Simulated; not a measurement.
# WBa2ZnO6, LDA with spin-orbit coupling: a self-consistent calculation at fixed positions

Program: an electronic-structure code (development build), plane waves with its own PAW datasets. The cell is strained, with displaced atoms. It was generated, and needn't be a real material.

## Input

Lengths are in Å, energies in eV and positions fractional. Keys for the starting density, mixing and convergence are left out.

```yaml
crystal:
  lattice:
    - [-0.007453, 4.056782, 3.885436]
    - [4.080614, -0.070722, 3.948705]
    - [4.000285, 4.039721, 0.009607]
  atoms:
    - { symbol: W, position: [0.99345, 0.00595, 0.99598] }
    - { symbol: Ba, position: [0.239082, 0.248275, 0.262248] }
    - { symbol: Ba, position: [0.747061, 0.756434, 0.752892] }
    - { symbol: Zn, position: [0.508714, 0.502382, 0.507819] }
    - { symbol: O, position: [0.795762, 0.223989, 0.204465] }
    - { symbol: O, position: [0.242784, 0.773995, 0.206986] }
    - { symbol: O, position: [0.220331, 0.77909, 0.778515] }
    - { symbol: O, position: [0.772771, 0.229486, 0.763455] }
    - { symbol: O, position: [0.226638, 0.209293, 0.792678] }
    - { symbol: O, position: [0.768117, 0.783442, 0.221386] }
kpoints:
  mp_grid: { grid: [4, 4, 4], shift: [0.0, 0.5, 0.5] }
magnetization:
  noncollinear: true
  spin_orbit: true
scf:
  occupations: { method: fermi_dirac }
hamiltonian:
  pseudopotentials: { kind: paw_fr }
  xc: lda
basis:
  ecutwfc: 420
```

## Result

- Free energy: -28307.4138 eV per cell, -2830.7414 eV per atom (its zero depends on the PAW datasets)
- Energy extrapolated to zero smearing: -28307.4138 eV per cell
- Valence electrons: 82
- k-points at the start of the run: 32
- Spin: spinor wavefunctions, with every site's spin moment under 0.01 μB

Electrons near each atom are the smooth valence density's integral over a sphere (radii in Å: W 1.40, Ba 1.40, Zn 1.40, O 0.95). The spheres may overlap, only waves up to 11 Å⁻¹ are summed, and the values aren't ionic charges.

| Atom | Electrons |
|---|---|
| W 1 | 15.49 |
| Ba 2 | 7.41 |
| Ba 3 | 7.41 |
| Zn 4 | 11.20 |
| O 5 | 5.87 |
| O 6 | 5.75 |
| O 7 | 5.82 |
| O 8 | 5.79 |
| O 9 | 5.90 |
| O 10 | 5.87 |

Long-wave Fourier components of the smooth valence density, as its integral over the cell times exp(-iG·r), in electrons:

| h k l | d, Å | Re | Im |
|---|---|---|---|
| 0 1 0 | 4.714 | 6.39 | -0.16 |
| 1 0 0 | 4.614 | 5.38 | 0.76 |
| 1 1 1 | 4.607 | 4.65 | 1.49 |
| 0 0 1 | 4.591 | 6.53 | 0.95 |
| 1 0 1 | 4.083 | 18.9 | -1.03 |
| 0 1 1 | 4.043 | 19.5 | 0.16 |
| 1 1 0 | 3.912 | 19.2 | -2.53 |
| 1 -1 0 | 2.904 | 13.6 | 1.20 |
| 0 1 -1 | 2.843 | 13.7 | -0.16 |
| 1 1 2 | 2.842 | 13.3 | -3.26 |
| 1 2 1 | 2.837 | 13.3 | -1.17 |
| 2 1 1 | 2.806 | 12.5 | -1.24 |
| 1 0 -1 | 2.786 | 13.4 | -0.31 |
| 1 -1 1 | 2.478 | -1.21 | 1.02 |

This state isn't known to be the ground state.
